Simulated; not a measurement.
# LaLi4O6K2, r2SCAN: a self-consistent calculation at fixed positions

Program: an electronic-structure code (development build), plane waves with its own PAW datasets. The cell is a known structure type with other elements put in, then strained and with its atoms displaced. It was generated, and needn't be a real material.

## Input

Lengths are in Å, energies in eV and positions fractional. Keys for the starting density, mixing and convergence are left out.

```yaml
crystal:
  lattice:
    - [6.39037, -0.035541, -0.077813]
    - [-3.225965, 5.773132, 0.06518]
    - [-0.067068, 0.026149, 5.355597]
  atoms:
    - { symbol: La, position: [0.999038, 0.001915, 0.99817] }
    - { symbol: Li, position: [0.501678, 0.498999, 0.005321] }
    - { symbol: Li, position: [0.493551, 0.995204, 0.992069] }
    - { symbol: Li, position: [0.99802, 0.500477, 0.996983] }
    - { symbol: O, position: [0.166706, 0.843638, 0.217023] }
    - { symbol: O, position: [0.160526, 0.31664, 0.211784] }
    - { symbol: O, position: [0.687115, 0.844191, 0.21135] }
    - { symbol: O, position: [0.84326, 0.159075, 0.783175] }
    - { symbol: O, position: [0.316587, 0.155816, 0.77751] }
    - { symbol: O, position: [0.845417, 0.687897, 0.787617] }
    - { symbol: K, position: [0.338844, 0.67383, 0.633426] }
    - { symbol: K, position: [0.673124, 0.33554, 0.372844] }
    - { symbol: Li, position: [0.999979, 1.3e-05, 0.502665] }
kpoints:
  mp_grid: { grid: [3, 3, 4], shift: [0.5, 0.0, 0.0] }
magnetization:
  spin_polarized: false
scf:
  occupations: { method: methfessel_paxton, width: 0.0509 }
  lower_state_search: "off"
hamiltonian:
  pseudopotentials: { kind: paw }
  xc: r2scan
basis:
  ecutwfc: 500
```

## Result

- Free energy: -13583.8990 eV per cell, -1044.9153 eV per atom (its zero depends on the PAW datasets)
- Energy extrapolated to zero smearing: -13583.8973 eV per cell
- Valence electrons: 77
- k-points at the start of the run: 19
- Spin: not polarised

Electrons near each atom are the smooth valence density's integral over a sphere (radii in Å: La 1.40, Li 1.40, O 0.95, K 1.40). The spheres may overlap, only waves up to 11 Å⁻¹ are summed, and the values aren't ionic charges.

| Atom | Electrons |
|---|---|
| La 1 | 9.03 |
| Li 2 | 2.69 |
| Li 3 | 2.79 |
| Li 4 | 2.71 |
| O 5 | 5.57 |
| O 6 | 5.58 |
| O 7 | 5.60 |
| O 8 | 5.61 |
| O 9 | 5.58 |
| O 10 | 5.59 |
| K 11 | 7.81 |
| K 12 | 7.81 |
| Li 13 | 2.75 |

Long-wave Fourier components of the smooth valence density, as its integral over the cell times exp(-iG·r), in electrons:

| h k l | d, Å | Re | Im |
|---|---|---|---|
| 0 1 0 | 5.755 | 9.15 | 0.19 |
| 1 -1 0 | 5.612 | 8.19 | 0.08 |
| 1 0 0 | 5.561 | 8.51 | -0.01 |
| 0 0 1 | 5.354 | 9.94 | 0.49 |
| 0 1 1 | 3.938 | 7.19 | 0.80 |
| 1 -1 -1 | 3.925 | 7.36 | 0.46 |
| 0 1 -1 | 3.902 | 7.16 | -0.18 |
| 1 0 -1 | 3.890 | 7.64 | -0.07 |
| 1 0 1 | 3.825 | 7.06 | -0.02 |
| 1 -1 1 | 3.824 | 7.75 | 0.46 |
| 1 -2 0 | 3.305 | 6.05 | 0.42 |
| 1 1 0 | 3.274 | 5.98 | -0.88 |
| 2 -1 0 | 3.194 | 5.72 | 0.23 |
| 0 2 0 | 2.877 | -7.11 | 0.56 |

This state isn't known to be the ground state.
